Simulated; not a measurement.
# LaO6Ba2Ru, r2SCAN: a self-consistent calculation at fixed positions

Program: an electronic-structure code (development build), plane waves with its own PAW datasets. The cell is strained, with displaced atoms. It was generated, and needn't be a real material.

## Input

Lengths are in Å, energies in eV and positions fractional. Keys for the starting density, mixing and convergence are left out.

```yaml
crystal:
  lattice:
    - [2.984932, 2.982295, 4.174937]
    - [2.941459, -2.90224, 4.165143]
    - [6.033619, 0.046423, -0.0411]
  atoms:
    - { symbol: La, position: [0.498215, 0.508202, 0.002231] }
    - { symbol: O, position: [0.2214, 0.740821, 0.278632] }
    - { symbol: O, position: [0.787774, 0.262289, 0.685502] }
    - { symbol: O, position: [0.788361, 0.264762, 0.226931] }
    - { symbol: O, position: [0.197663, 0.749229, 0.764287] }
    - { symbol: Ba, position: [0.762648, 0.737689, 0.244604] }
    - { symbol: Ba, position: [0.254781, 0.257715, 0.744236] }
    - { symbol: Ru, position: [0.99644, 0.989211, 0.492447] }
    - { symbol: O, position: [0.253234, 0.183557, 0.279609] }
    - { symbol: O, position: [0.732581, 0.816454, 0.738837] }
kpoints:
  mp_grid: { grid: [4, 4, 4], shift: [0.0, 0.0, 0.0] }
magnetization:
  spin_polarized: false
scf:
  occupations: { method: tetrahedron }
  lower_state_search: "off"
hamiltonian:
  pseudopotentials: { kind: paw }
  xc: r2scan
basis:
  ecutwfc: 500
```

## Result

- Free energy: -27504.9130 eV per cell, -2750.4913 eV per atom (its zero depends on the PAW datasets)
- Valence electrons: 83
- k-points at the start of the run: 36
- Spin: not polarised

Electrons near each atom are the smooth valence density's integral over a sphere (radii in Å: La 1.40, O 0.95, Ba 1.40, Ru 1.40). The spheres may overlap, only waves up to 11 Å⁻¹ are summed, and the values aren't ionic charges.

| Atom | Electrons |
|---|---|
| La 1 | 8.63 |
| O 2 | 5.78 |
| O 3 | 5.70 |
| O 4 | 5.72 |
| O 5 | 5.70 |
| Ba 6 | 7.38 |
| Ba 7 | 7.36 |
| Ru 8 | 15.98 |
| O 9 | 5.72 |
| O 10 | 5.77 |

Long-wave Fourier components of the smooth valence density, as the integral over the cell of the density times exp(-iG·r), in electrons:

| h k l | d, Å | Re | Im |
|---|---|---|---|
| 0 0 1 | 4.942 | -8.76 | -0.93 |
| 1 1 1 | 4.851 | -10.8 | -2.08 |
| 1 0 0 | 4.829 | 10.5 | 0.23 |
| 0 1 0 | 4.802 | 7.82 | 1.20 |
| 1 0 1 | 4.244 | -17.6 | -1.03 |
| 1 1 0 | 4.190 | 17.5 | 0.41 |
| 0 1 1 | 4.180 | -17.5 | 1.42 |
| 1 1 2 | 3.016 | 11.7 | -1.11 |
| 0 1 -1 | 2.996 | -12.0 | 0.96 |
| 1 0 -1 | 2.986 | -11.7 | 0.40 |
| 2 1 1 | 2.968 | -11.9 | -0.47 |
| 1 -1 0 | 2.942 | 10.0 | -0.88 |
| 1 2 1 | 2.933 | -12.0 | -0.91 |
| 1 0 2 | 2.582 | 9.93 | 1.37 |

This state isn't known to be the ground state.
